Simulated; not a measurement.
# Rb2Ti2Cl5, PBE +U: a self-consistent calculation at fixed positions

Program: an electronic-structure code (development build), plane waves with its own PAW datasets. The cell is a known structure type with other elements put in, at an estimated volume. It was generated, and needn't be a real material.

## Input

Lengths are in Å, energies in eV and positions fractional. Keys for the starting density, mixing and convergence are left out.

```yaml
crystal:
  lattice:
    - [0.0, 4.512237, 0.0]
    - [6.701726, -2.256118, 0.0]
    - [1.480597, 0.0, -8.099805]
  atoms:
    - { symbol: Rb, position: [0.59812, 0.19624, 0.15275] }
    - { symbol: Rb, position: [0.40188, 0.80376, 0.84725] }
    - { symbol: Ti, position: [0.85229, 0.70458, 0.4103] }
    - { symbol: Ti, position: [0.14771, 0.29542, 0.5897] }
    - { symbol: Cl, position: [0.0, 0.0, 0.5] }
    - { symbol: Cl, position: [0.6772, 0.3544, 0.5224] }
    - { symbol: Cl, position: [0.3228, 0.6456, 0.4776] }
    - { symbol: Cl, position: [0.8767, 0.7534, 0.1609] }
    - { symbol: Cl, position: [0.1233, 0.2466, 0.8391] }
kpoints:
  mp_grid: { grid: [4, 3, 3], shift: [0.5, 0.0, 0.0] }
magnetization:
  spin_polarized: false
scf:
  occupations: { method: fermi_dirac, width: 0.1019 }
  lower_state_search: "off"
hamiltonian:
  pseudopotentials: { kind: paw }
  xc: pbe
  hubbard:
    projectors: all-electron-ortho-atomic
    sites: [{ species: Ti, l: d, u_eff: 2.52 }]
basis:
  ecutwfc: 420
```

## Result

- Free energy: -16934.5540 eV per cell, -1881.6171 eV per atom (its zero depends on the PAW datasets)
- Energy extrapolated to zero smearing: -16934.4393 eV per cell
- Valence electrons: 77
- k-points at the start of the run: 18
- Spin: not polarised

Electrons near each atom are the smooth valence density's integral over a sphere (radii in Å: Rb 1.40, Ti 1.40, Cl 1.28). The spheres may overlap, only waves up to 11 Å⁻¹ are summed, and the values aren't ionic charges.

| Atom | Electrons |
|---|---|
| Rb 1 | 7.44 |
| Rb 2 | 7.44 |
| Ti 3 | 11.70 |
| Ti 4 | 11.70 |
| Cl 5 | 6.44 |
| Cl 6 | 6.47 |
| Cl 7 | 6.47 |
| Cl 8 | 6.44 |
| Cl 9 | 6.44 |

Eigenvalues of the Hubbard occupation matrices (for one spin):

- Ti 3 3d: 0.14 0.15 0.17 0.39 0.70
- Ti 4 3d: 0.14 0.15 0.17 0.39 0.70

Long-wave Fourier components of the smooth valence density, as its integral over the cell times exp(-iG·r), in electrons:

| h k l | d, Å | Re | Im |
|---|---|---|---|
| 0 0 1 | 8.100 | -22.0 | 0.00 |
| 0 1 0 | 6.593 | -2.14 | 0.00 |
| 0 1 1 | 5.633 | 19.6 | 0.00 |
| 0 1 -1 | 4.715 | -2.39 | 0.00 |
| 1 0 0 | 4.269 | 9.21 | 0.00 |
| 1 -1 0 | 4.269 | 9.21 | 0.00 |
| 0 0 2 | 4.050 | 13.7 | 0.00 |
| 1 0 1 | 3.871 | 5.98 | 0.00 |
| 1 -1 -1 | 3.871 | 5.98 | 0.00 |
| 0 1 2 | 3.766 | -22.1 | 0.00 |
| 1 0 -1 | 3.689 | -26.9 | 0.00 |
| 1 -1 1 | 3.689 | -26.9 | 0.00 |
| 0 2 0 | 3.296 | -26.4 | 0.00 |
| 0 2 1 | 3.265 | -9.09 | 0.00 |

This state isn't known to be the ground state.
